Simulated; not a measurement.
# As4Te, PBE: a self-consistent calculation at fixed positions

Program: an electronic-structure code (development build), plane waves with its own PAW datasets. The cell is a known structure type with other elements put in, then strained and with its atoms displaced. It was generated, and needn't be a real material.

## Input

Lengths are in Å, energies in eV and positions fractional. Keys for the starting density, mixing and convergence are left out.

```yaml
crystal:
  lattice:
    - [3.884597, 4.1434, 0.050548]
    - [3.921149, -4.178209, -0.086894]
    - [0.016319, -0.058767, -3.517951]
  atoms:
    - { symbol: As, position: [0.189243, 0.813369, 0.50567] }
    - { symbol: As, position: [0.812607, 0.186646, 0.499974] }
    - { symbol: Te, position: [0.001256, 0.993686, 0.00792] }
    - { symbol: As, position: [0.282862, 0.281088, 0.993829] }
    - { symbol: As, position: [0.718627, 0.716374, 0.995872] }
kpoints:
  mp_grid: { grid: [3, 3, 5], shift: [0.5, 0.5, 0.0] }
magnetization:
  spin_polarized: false
scf:
  occupations: { method: fermi_dirac }
  lower_state_search: "off"
hamiltonian:
  pseudopotentials: { kind: paw }
  xc: pbe
basis:
  ecutwfc: 420
```

## Result

- Free energy: -26393.3700 eV per cell, -5278.6740 eV per atom (its zero depends on the PAW datasets)
- Energy extrapolated to zero smearing: -26393.3102 eV per cell
- Valence electrons: 76
- k-points at the start of the run: 23
- Spin: not polarised

Electrons near each atom are the smooth valence density's integral over a sphere (radii in Å: As 1.40, Te 1.40). The spheres may overlap, only waves up to 11 Å⁻¹ are summed, and the values aren't ionic charges.

| Atom | Electrons |
|---|---|
| As 1 | 14.35 |
| As 2 | 14.27 |
| Te 3 | 15.32 |
| As 4 | 14.06 |
| As 5 | 14.11 |

Long-wave Fourier components of the smooth valence density, as its integral over the cell times exp(-iG·r), in electrons:

| h k l | d, Å | Re | Im |
|---|---|---|---|
| 0 1 0 | 5.716 | 18.2 | 0.49 |
| 1 0 0 | 5.667 | 18.0 | -0.14 |
| 1 -1 0 | 4.159 | 18.6 | -0.76 |
| 1 1 0 | 3.903 | 13.1 | 0.15 |
| 0 0 1 | 3.516 | 10.4 | 0.58 |
| 0 1 1 | 3.035 | -2.66 | -0.12 |
| 1 0 -1 | 3.010 | -2.70 | 0.47 |
| 1 0 1 | 2.967 | -1.81 | -0.46 |
| 0 1 -1 | 2.957 | -2.30 | 0.80 |
| 0 2 0 | 2.858 | -22.4 | 0.43 |
| 2 0 0 | 2.834 | -22.6 | 0.18 |
| 1 -1 -1 | 2.730 | 40.3 | -0.66 |
| 1 -1 1 | 2.642 | 39.7 | -0.76 |
| 1 1 1 | 2.624 | -26.8 | -0.32 |

This state isn't known to be the ground state.
